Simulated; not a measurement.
# Pt7Na4, a composed functional: a self-consistent calculation at fixed positions

Program: an electronic-structure code (development build), plane waves with its own PAW datasets. The cell is a crystal's, with a point defect. It was generated, and needn't be a real material.

## Input

Lengths are in Å, energies in eV and positions fractional. Keys for the starting density, mixing and convergence are left out.

```yaml
crystal:
  lattice:
    - [-3.656447, 0.004083, 3.652322]
    - [3.669514, -0.003547, 3.665388]
    - [-0.00763, 7.330497, 0.000536]
  atoms:
    - { symbol: Pt, position: [0.544033, 0.496092, 0.010591] }
    - { symbol: Pt, position: [0.267734, 0.221332, 0.748573] }
    - { symbol: Pt, position: [0.780329, 0.757133, 0.270424] }
    - { symbol: Pt, position: [0.256877, 0.795686, 0.257058] }
    - { symbol: Pt, position: [0.772534, 0.278889, 0.770381] }
    - { symbol: Pt, position: [0.031206, 0.525556, 0.500123] }
    - { symbol: Pt, position: [0.545257, 0.014208, 0.988976] }
    - { symbol: Na, position: [0.011634, 0.286449, 0.104793] }
    - { symbol: Na, position: [0.514311, 0.77802, 0.637054] }
    - { symbol: Na, position: [0.005069, 0.77924, 0.881167] }
    - { symbol: Na, position: [0.542761, 0.273287, 0.347757] }
kpoints:
  mp_grid: { grid: [4, 4, 3], shift: [0.0, 0.0, 0.5] }
magnetization:
  spin_polarized: false
scf:
  occupations: { method: fermi_dirac }
  lower_state_search: "off"
hamiltonian:
  pseudopotentials: { kind: paw }
  xc:
    exchange: { pbe: { weight: 1.0, kappa: 1.171, mu: 0.2532 } }
    correlation: pbe
basis:
  ecutwfc: 420
```

## Result

- Free energy: -94074.5017 eV per cell, -8552.2274 eV per atom (its zero depends on the PAW datasets)
- Energy extrapolated to zero smearing: -94074.3857 eV per cell
- Valence electrons: 162
- k-points at the start of the run: 26
- Spin: not polarised

Electrons near each atom are the smooth valence density's integral over a sphere (radii in Å: Pt 1.40, Na 1.40). The spheres may overlap, only waves up to 11 Å⁻¹ are summed, and the values aren't ionic charges.

| Atom | Electrons |
|---|---|
| Pt 1 | 17.26 |
| Pt 2 | 17.11 |
| Pt 3 | 17.19 |
| Pt 4 | 17.09 |
| Pt 5 | 17.32 |
| Pt 6 | 17.08 |
| Pt 7 | 17.35 |
| Na 8 | 8.52 |
| Na 9 | 8.45 |
| Na 10 | 8.48 |
| Na 11 | 8.46 |

Long-wave Fourier components of the smooth valence density, as its integral over the cell times exp(-iG·r), in electrons:

| h k l | d, Å | Re | Im |
|---|---|---|---|
| 0 0 1 | 7.330 | 17.9 | 0.14 |
| 0 1 0 | 5.187 | -10.1 | 0.60 |
| 1 0 0 | 5.168 | -11.1 | 7.00 |
| 0 1 -1 | 4.237 | -20.4 | -9.89 |
| 0 1 1 | 4.231 | 45.3 | -7.43 |
| 1 0 1 | 4.227 | -18.8 | 8.02 |
| 1 0 -1 | 4.221 | -20.3 | 9.73 |
| 0 0 2 | 3.665 | -13.1 | 7.28 |
| 1 -1 0 | 3.663 | -14.8 | -9.94 |
| 1 1 0 | 3.659 | -12.0 | -0.38 |
| 1 -1 1 | 3.279 | 6.49 | -1.86 |
| 1 -1 -1 | 3.274 | 12.7 | -1.02 |
| 1 1 1 | 3.274 | 17.5 | -6.30 |
| 1 1 -1 | 3.273 | 8.36 | 0.47 |

This state isn't known to be the ground state.
